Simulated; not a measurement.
# Co3B2Eu, r2SCAN: a self-consistent calculation at fixed positions

Program: an electronic-structure code (development build), plane waves with its own PAW datasets. The cell is a known structure type with other elements put in, then strained and with its atoms displaced. It was generated, and needn't be a real material.

## Input

Lengths are in Å, energies in eV and positions fractional. Keys for the starting density, mixing and convergence are left out.

```yaml
crystal:
  lattice:
    - [2.611464, 4.481097, -0.007988]
    - [-2.649818, 4.503241, -0.011706]
    - [0.002305, -0.007048, 3.247124]
  atoms:
    - { symbol: Co, position: [0.471758, 0.520501, 0.567362], spin: 3.0 }
    - { symbol: Co, position: [0.559601, 0.965911, 0.464955], spin: -3.0 }
    - { symbol: Co, position: [0.000738, 0.496288, 0.475523], spin: 3.0 }
    - { symbol: B, position: [0.353841, 0.33875, 0.990012] }
    - { symbol: B, position: [0.659465, 0.65453, 0.995759] }
    - { symbol: Eu, position: [0.008516, 0.996252, 0.126197], spin: -7.0 }
kpoints:
  mp_grid: { grid: [4, 4, 6], shift: [0.0, 0.5, 0.0] }
magnetization:
  spin_polarized: true
scf:
  occupations: { method: fermi_dirac }
hamiltonian:
  pseudopotentials: { kind: paw }
  xc: r2scan
basis:
  ecutwfc: 500
```

## Result

- Free energy: -24487.5366 eV per cell, -4081.2561 eV per atom (its zero depends on the PAW datasets)
- Energy extrapolated to zero smearing: -24487.4496 eV per cell
- Valence electrons: 74
- k-points at the start of the run: 48
- Spin: collinear
- Total spin moment of the cell: about -5.5 μB

Electrons near each atom are the smooth valence density's integral over a sphere (radii in Å: Co 1.39, B 1.15, Eu 1.40). The spheres may overlap, only waves up to 11 Å⁻¹ are summed, and the values aren't ionic charges. The spin moments are the program's own, from other spheres that don't overlap.

| Atom | Electrons | Spin moment, μB |
|---|---|---|
| Co 1 | 17.13 | 1.05 |
| Co 2 | 16.89 | -0.82 |
| Co 3 | 16.85 | 1.27 |
| B 4 | 2.76 | -0.02 |
| B 5 | 2.81 | 0.00 |
| Eu 6 | 14.93 | -6.55 |

Long-wave Fourier components of the smooth valence density, as its integral over the cell times exp(-iG·r), in electrons:

| h k l | d, Å | Re | Im |
|---|---|---|---|
| 0 1 0 | 4.557 | -4.45 | 4.99 |
| 1 0 0 | 4.523 | -3.13 | 2.15 |
| 1 1 0 | 4.492 | -3.34 | 2.45 |
| 0 0 1 | 3.247 | -27.3 | -6.74 |
| 0 1 -1 | 2.649 | 15.8 | 8.30 |
| 0 1 1 | 2.640 | 15.9 | -15.2 |
| 1 0 -1 | 2.639 | 12.8 | 7.84 |
| 1 1 -1 | 2.637 | 17.5 | -5.43 |
| 1 0 1 | 2.637 | 15.9 | -12.9 |
| 1 -1 0 | 2.631 | 0.19 | 9.58 |
| 1 1 1 | 2.626 | 17.3 | 0.81 |
| 1 2 0 | 2.612 | -1.27 | 0.68 |
| 2 1 0 | 2.593 | -2.67 | -9.48 |
| 0 2 0 | 2.278 | 37.0 | 2.58 |

A later search on this cell and these settings reached a state 9.5 meV per atom lower, so the state above isn't the ground state.
